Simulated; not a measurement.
# NaZn4As3, a composed functional +U: a self-consistent calculation at fixed positions

Program: an electronic-structure code (development build), plane waves with its own PAW datasets. The cell is strained, with displaced atoms. It was generated, and needn't be a real material.

## Input

Lengths are in Å, energies in eV and positions fractional. Keys for the starting density, mixing and convergence are left out.

```yaml
crystal:
  lattice:
    - [2.051709, 3.55142, 0.001149]
    - [-2.050971, 3.550994, -0.000393]
    - [0.003804, -2.366325, 10.766241]
  atoms:
    - { symbol: Na, position: [0.561557, 0.440509, 0.490366] }
    - { symbol: Zn, position: [0.13271, 0.055179, 0.27269] }
    - { symbol: Zn, position: [0.902607, 0.881911, 0.713352] }
    - { symbol: Zn, position: [0.294214, 0.289993, 0.871172] }
    - { symbol: Zn, position: [0.751326, 0.660891, 0.098269] }
    - { symbol: As, position: [0.232022, 0.243281, 0.681041] }
    - { symbol: As, position: [0.710874, 0.809477, 0.323108] }
    - { symbol: As, position: [0.986168, 0.003068, 0.985999] }
kpoints:
  mp_grid: { grid: [5, 5, 2], shift: [0.5, 0.5, 0.5] }
magnetization:
  spin_polarized: false
scf:
  occupations: { method: fermi_dirac }
  lower_state_search: "off"
hamiltonian:
  pseudopotentials: { kind: paw }
  xc:
    exchange: { pbe: { weight: 1.0, kappa: 0.937, mu: 0.2406 } }
    correlation: pbe
  hubbard:
    projectors: all-electron-ortho-atomic
    sites: [{ species: Zn, l: d, u_eff: 3.98 }]
basis:
  ecutwfc: 420
```

## Result

- Free energy: -29414.2984 eV per cell, -3676.7873 eV per atom (its zero depends on the PAW datasets)
- Energy extrapolated to zero smearing: -29414.2969 eV per cell
- Valence electrons: 102
- k-points at the start of the run: 25
- Spin: not polarised

Electrons near each atom are the smooth valence density's integral over a sphere (radii in Å: Na 1.40, Zn 1.40, As 1.40). The spheres may overlap, only waves up to 11 Å⁻¹ are summed, and the values aren't ionic charges.

| Atom | Electrons |
|---|---|
| Na 1 | 8.31 |
| Zn 2 | 11.54 |
| Zn 3 | 11.45 |
| Zn 4 | 11.57 |
| Zn 5 | 11.18 |
| As 6 | 14.62 |
| As 7 | 14.48 |
| As 8 | 14.14 |

Eigenvalues of the Hubbard occupation matrices (for one spin):

- Zn 2 3d: 0.99 1.00 1.00 1.00 1.00
- Zn 3 3d: 0.99 1.00 1.00 1.00 1.00
- Zn 4 3d: 0.99 1.00 1.00 1.00 1.00
- Zn 5 3d: 1.00 1.00 1.00 1.00 1.00

Long-wave Fourier components of the smooth valence density, as its integral over the cell times exp(-iG·r), in electrons:

| h k l | d, Å | Re | Im |
|---|---|---|---|
| 0 0 1 | 10.767 | 6.41 | 2.38 |
| 0 0 2 | 5.383 | -12.2 | 2.56 |
| 0 0 3 | 3.589 | 26.0 | -0.76 |
| 1 0 0 | 3.532 | 14.2 | 2.24 |
| 0 1 0 | 3.531 | 17.3 | -1.66 |
| 1 1 -1 | 3.530 | 21.2 | 1.65 |
| 0 1 -1 | 3.470 | -13.6 | 4.28 |
| 1 0 -1 | 3.469 | -5.68 | -4.99 |
| 1 1 0 | 3.469 | -14.0 | 0.66 |
| 1 0 1 | 3.253 | 32.2 | 3.44 |
| 0 1 1 | 3.251 | 27.2 | -0.85 |
| 1 1 -2 | 3.251 | 28.6 | -2.67 |
| 0 1 -2 | 3.113 | -16.8 | -6.74 |
| 1 1 1 | 3.112 | -18.7 | -2.75 |

This state isn't known to be the ground state.
